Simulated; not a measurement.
# Si4C4, PBE: a self-consistent calculation at fixed positions

Program: an electronic-structure code (development build), plane waves with its own PAW datasets. The cell is strained, with displaced atoms. It was generated, and needn't be a real material.

## Input

Lengths are in Å, energies in eV and positions fractional. Keys for the starting density, mixing and convergence are left out.

```yaml
crystal:
  lattice:
    - [4.724333, 2.794641, -0.057783]
    - [-1.481876, 2.63373, 0.034024]
    - [1.545897, 2.735167, 5.049021]
  atoms:
    - { symbol: Si, position: [0.351016, 0.966793, 0.997287] }
    - { symbol: Si, position: [0.836964, 0.455501, 0.001663] }
    - { symbol: Si, position: [0.417007, 0.700687, 0.515289] }
    - { symbol: Si, position: [0.925254, 0.249446, 0.497324] }
    - { symbol: C, position: [0.145073, 0.77966, 0.343298] }
    - { symbol: C, position: [0.675191, 0.359205, 0.370085] }
    - { symbol: C, position: [0.216587, 0.577437, 0.87381] }
    - { symbol: C, position: [0.734318, 0.075513, 0.857779] }
kpoints:
  mp_grid: { grid: [4, 6, 4], shift: [0.0, 0.5, 0.0] }
magnetization:
  spin_polarized: false
scf:
  occupations: { method: fermi_dirac }
  lower_state_search: "off"
hamiltonian:
  pseudopotentials: { kind: paw }
  xc: pbe
basis:
  ecutwfc: 420
```

## Result

- Free energy: -3546.6903 eV per cell, -443.3363 eV per atom (its zero depends on the PAW datasets)
- Energy extrapolated to zero smearing: -3546.6903 eV per cell
- Valence electrons: 32
- k-points at the start of the run: 48
- Spin: not polarised

Electrons near each atom are the smooth valence density's integral over a sphere (radii in Å: Si 1.40, C 1.06). The spheres may overlap, only waves up to 11 Å⁻¹ are summed, and the values aren't ionic charges.

| Atom | Electrons |
|---|---|
| Si 1 | 4.58 |
| Si 2 | 4.42 |
| Si 3 | 4.23 |
| Si 4 | 4.77 |
| C 5 | 4.24 |
| C 6 | 4.23 |
| C 7 | 4.23 |
| C 8 | 4.26 |

Long-wave Fourier components of the smooth valence density, as its integral over the cell times exp(-iG·r), in electrons:

| h k l | d, Å | Re | Im |
|---|---|---|---|
| 0 0 1 | 5.059 | 0.29 | -0.06 |
| 1 0 0 | 4.868 | 0.82 | 0.40 |
| 1 0 1 | 4.780 | -0.14 | -1.25 |
| 0 1 1 | 2.913 | 1.58 | 1.01 |
| 1 0 -1 | 2.901 | 0.19 | -0.14 |
| 0 1 0 | 2.877 | -1.35 | 0.44 |
| 1 0 2 | 2.846 | -0.92 | 0.85 |
| 2 0 1 | 2.743 | -5.44 | -0.08 |
| 1 1 1 | 2.671 | -5.62 | 0.25 |
| 1 -1 0 | 2.622 | -6.34 | 0.18 |
| 0 0 2 | 2.530 | 0.84 | 8.09 |
| 2 0 0 | 2.434 | -5.20 | -2.97 |
| 2 0 2 | 2.390 | 5.18 | -2.68 |
| 1 1 2 | 2.371 | -4.62 | 2.31 |

This state isn't known to be the ground state.
